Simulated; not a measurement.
# Sb2Ti6, PBE: a self-consistent calculation at fixed positions

Program: an electronic-structure code (development build), plane waves with its own PAW datasets. The cell is strained, with displaced atoms. It was generated, and needn't be a real material.

## Input

Lengths are in Å, energies in eV and positions fractional. Keys for the starting density, mixing and convergence are left out.

```yaml
crystal:
  lattice:
    - [5.266265, -0.009488, -0.035069]
    - [-0.009488, 5.37301, -0.020325]
    - [-0.035069, -0.020325, 5.368417]
  atoms:
    - { symbol: Sb, position: [0.991117, 0.002829, 0.992255] }
    - { symbol: Sb, position: [0.510295, 0.517993, 0.504516] }
    - { symbol: Ti, position: [0.033455, 0.525925, 0.256256] }
    - { symbol: Ti, position: [0.993533, 0.486162, 0.750973] }
    - { symbol: Ti, position: [0.227669, 0.007766, 0.503387] }
    - { symbol: Ti, position: [0.73893, 0.015768, 0.494084] }
    - { symbol: Ti, position: [0.527051, 0.749018, 0.026459] }
    - { symbol: Ti, position: [0.473085, 0.221367, 0.993212] }
kpoints:
  mp_grid: { grid: [4, 4, 4], shift: [0.0, 0.5, 0.0] }
magnetization:
  spin_polarized: false
scf:
  occupations: { method: fermi_dirac }
  lower_state_search: "off"
hamiltonian:
  pseudopotentials: { kind: paw }
  xc: pbe
basis:
  ecutwfc: 420
```

## Result

- Free energy: -27969.6214 eV per cell, -3496.2027 eV per atom (its zero depends on the PAW datasets)
- Energy extrapolated to zero smearing: -27969.4070 eV per cell
- Valence electrons: 102
- k-points at the start of the run: 32
- Spin: not polarised

Electrons near each atom are the smooth valence density's integral over a sphere (radii in Å: Sb 1.40, Ti 1.40). The spheres may overlap, only waves up to 11 Å⁻¹ are summed, and the values aren't ionic charges.

| Atom | Electrons |
|---|---|
| Sb 1 | 13.31 |
| Sb 2 | 13.28 |
| Ti 3 | 10.86 |
| Ti 4 | 10.85 |
| Ti 5 | 10.88 |
| Ti 6 | 10.89 |
| Ti 7 | 10.89 |
| Ti 8 | 10.86 |

Long-wave Fourier components of the smooth valence density, as its integral over the cell times exp(-iG·r), in electrons:

| h k l | d, Å | Re | Im |
|---|---|---|---|
| 0 1 0 | 5.373 | 1.94 | 0.62 |
| 0 0 1 | 5.368 | -0.49 | -0.44 |
| 1 0 0 | 5.266 | 0.77 | -0.12 |
| 0 1 -1 | 3.812 | 1.61 | -0.20 |
| 1 0 -1 | 3.784 | 4.57 | -1.60 |
| 0 1 1 | 3.783 | 9.43 | -0.06 |
| 1 -1 0 | 3.768 | 5.33 | 2.00 |
| 1 1 0 | 3.754 | 0.89 | 0.21 |
| 1 0 1 | 3.735 | 1.76 | 1.41 |
| 1 1 -1 | 3.098 | -7.00 | 1.23 |
| 1 -1 -1 | 3.090 | -0.65 | -0.57 |
| 1 -1 1 | 3.078 | 3.23 | 0.54 |
| 1 1 1 | 3.055 | -1.69 | 1.89 |
| 0 2 0 | 2.686 | 29.2 | -7.43 |

This state isn't known to be the ground state.
